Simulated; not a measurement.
# Sn2Na2, ωPBEh: a self-consistent calculation at fixed positions

Program: an electronic-structure code (development build), plane waves with its own PAW datasets. The cell is a known structure type with other elements put in, then strained and with its atoms displaced. It was generated, and needn't be a real material.

## Input

Lengths are in Å, energies in eV and positions fractional. Keys for the starting density, mixing and convergence are left out.

```yaml
crystal:
  lattice:
    - [-0.080749, 3.701512, 3.738143]
    - [3.604723, -0.01958, 3.676974]
    - [3.637745, 3.673364, -0.052601]
  atoms:
    - { symbol: Sn, position: [0.457214, 0.514589, 0.467627] }
    - { symbol: Sn, position: [0.719027, 0.79521, 0.740469] }
    - { symbol: Na, position: [0.985831, 0.966272, 0.059093] }
    - { symbol: Na, position: [0.29315, 0.245235, 0.198173] }
kpoints:
  mp_grid: { grid: [3, 3, 3], shift: [0, 0, 0] }
magnetization:
  spin_polarized: false
scf:
  occupations: { method: fermi_dirac, width: 0.0727 }
hamiltonian:
  pseudopotentials: { kind: paw }
  xc: wpbeh
basis:
  ecutwfc: 420
```

## Result

The hybrid ran on the mesh above. Its free energy and density were then corrected to a 4×4×4 mesh, by adding the change that a PBE run showed between the two meshes.

- Free energy: -15024.7007 eV per cell, -3756.1752 eV per atom (its zero depends on the PAW datasets)
- Valence electrons: 46
- k-points at the start of the run: 14
- Spin: not polarised

Electrons near each atom are the smooth valence density's integral over a sphere (radii in Å: Sn 1.40, Na 1.40). The spheres may overlap, only waves up to 11 Å⁻¹ are summed, and the values aren't ionic charges.

| Atom | Electrons |
|---|---|
| Sn 1 | 12.20 |
| Sn 2 | 12.20 |
| Na 3 | 8.34 |
| Na 4 | 8.34 |

Long-wave Fourier components of the smooth valence density, as the integral over the cell of the density times exp(-iG·r), in electrons:

| h k l | d, Å | Re | Im |
|---|---|---|---|
| 1 0 0 | 4.335 | -6.74 | 0.96 |
| 0 0 1 | 4.290 | -1.50 | -1.50 |
| 0 1 0 | 4.240 | 0.09 | 5.05 |
| 1 1 1 | 4.210 | -3.10 | -7.29 |
| 1 1 0 | 3.732 | -0.22 | 6.41 |
| 1 0 1 | 3.697 | -1.02 | -0.44 |
| 0 1 1 | 3.660 | 0.54 | -0.48 |
| 1 0 -1 | 2.654 | 25.2 | 0.69 |
| 2 1 1 | 2.629 | 25.1 | 4.45 |
| 0 1 -1 | 2.624 | 24.7 | -2.86 |
| 1 -1 0 | 2.618 | 25.2 | 3.18 |
| 1 1 2 | 2.584 | 24.2 | 3.90 |
| 1 2 1 | 2.574 | 25.7 | 1.41 |
| 2 1 0 | 2.268 | 3.35 | -1.43 |

This state isn't known to be the ground state.
